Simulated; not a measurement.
# Na3Be3H9, a composed functional: a self-consistent calculation at fixed positions

Program: an electronic-structure code (development build), plane waves with its own PAW datasets. The cell is a slab in vacuum. It was generated, and needn't be a real material.

## Input

Lengths are in Å, energies in eV and positions fractional. Keys for the starting density, mixing and convergence are left out.

```yaml
crystal:
  lattice:
    - [3.244136, 0.0, 0.0]
    - [-0.135123, 3.367568, 0.0]
    - [0.0, 0.0, 25.30532282]
  atoms:
    - { symbol: Na, position: [0.507037, 0.507355, 0.33589771] }
    - { symbol: Na, position: [0.520846, 0.545491, 0.46627956] }
    - { symbol: Na, position: [0.514706, 0.578096, 0.5936147] }
    - { symbol: Be, position: [0.999577, 0.043482, 0.39999677] }
    - { symbol: Be, position: [0.008172, 0.056829, 0.53146905] }
    - { symbol: Be, position: [0.038124, 0.113766, 0.66053663] }
    - { symbol: H, position: [0.010829, 0.024133, 0.33819228] }
    - { symbol: H, position: [0.019489, 0.044208, 0.46750242] }
    - { symbol: H, position: [0.034004, 0.09039, 0.59641454] }
    - { symbol: H, position: [0.500671, 0.04019, 0.40308595] }
    - { symbol: H, position: [0.53139, 0.066186, 0.53181237] }
    - { symbol: H, position: [0.540092, 0.103698, 0.66410229] }
    - { symbol: H, position: [0.009857, 0.542687, 0.40202576] }
    - { symbol: H, position: [0.014636, 0.582935, 0.53161948] }
    - { symbol: H, position: [0.040624, 0.633758, 0.66252963] }
kpoints:
  mp_grid: { grid: [6, 5, 1], shift: [0.0, 0.5, 0.0] }
magnetization:
  spin_polarized: false
scf:
  occupations: { method: fermi_dirac, width: 0.0832 }
  lower_state_search: "off"
hamiltonian:
  pseudopotentials: { kind: paw }
  xc: { exchange: { b88: 0.69, slater: 0.31 }, correlation: pbe }
efield:
  axis: 3
  dipole_correction: true
basis:
  ecutwfc: 420
```

## Result

- Free energy: -4847.0660 eV per cell, -323.1377 eV per atom (its zero depends on the PAW datasets)
- Energy extrapolated to zero smearing: -4847.0610 eV per cell
- Valence electrons: 42
- k-points at the start of the run: 16
- Spin: not polarised

Electrons near each atom are the smooth valence density's integral over a sphere (radii in Å: Na 1.40, Be 1.31, H 0.66). The spheres may overlap, only waves up to 11 Å⁻¹ are summed, and the values aren't ionic charges.

| Atom | Electrons |
|---|---|
| Na 1 | 8.35 |
| Na 2 | 8.47 |
| Na 3 | 8.47 |
| Be 4 | 2.20 |
| Be 5 | 2.21 |
| Be 6 | 1.89 |
| H 7 | 0.66 |
| H 8 | 0.69 |
| H 9 | 0.69 |
| H 10 | 0.70 |
| H 11 | 0.70 |
| H 12 | 0.68 |
| H 13 | 0.68 |
| H 14 | 0.69 |
| H 15 | 0.66 |

Long-wave Fourier components of the smooth valence density, as its integral over the cell times exp(-iG·r), in electrons:

| h k l | d, Å | Re | Im |
|---|---|---|---|
| 0 0 1 | 25.305 | -32.3 | -3.20 |
| 0 0 2 | 12.653 | 11.1 | 2.34 |
| 0 0 3 | 8.435 | 5.37 | 1.98 |
| 0 0 4 | 6.326 | -7.95 | -4.78 |
| 0 0 5 | 5.061 | 0.90 | 1.63 |
| 0 0 6 | 4.218 | 4.61 | 6.68 |
| 0 0 7 | 3.615 | -2.42 | -14.4 |
| 0 1 0 | 3.368 | -15.5 | 4.18 |
| 0 1 1 | 3.338 | 11.0 | -0.11 |
| 0 1 -1 | 3.338 | 12.8 | -7.33 |
| 0 1 2 | 3.254 | -2.39 | -0.39 |
| 0 1 -2 | 3.254 | -5.61 | 5.35 |
| 1 0 0 | 3.241 | -16.3 | 1.43 |
| 1 0 1 | 3.215 | 12.8 | 1.94 |

This state isn't known to be the ground state.
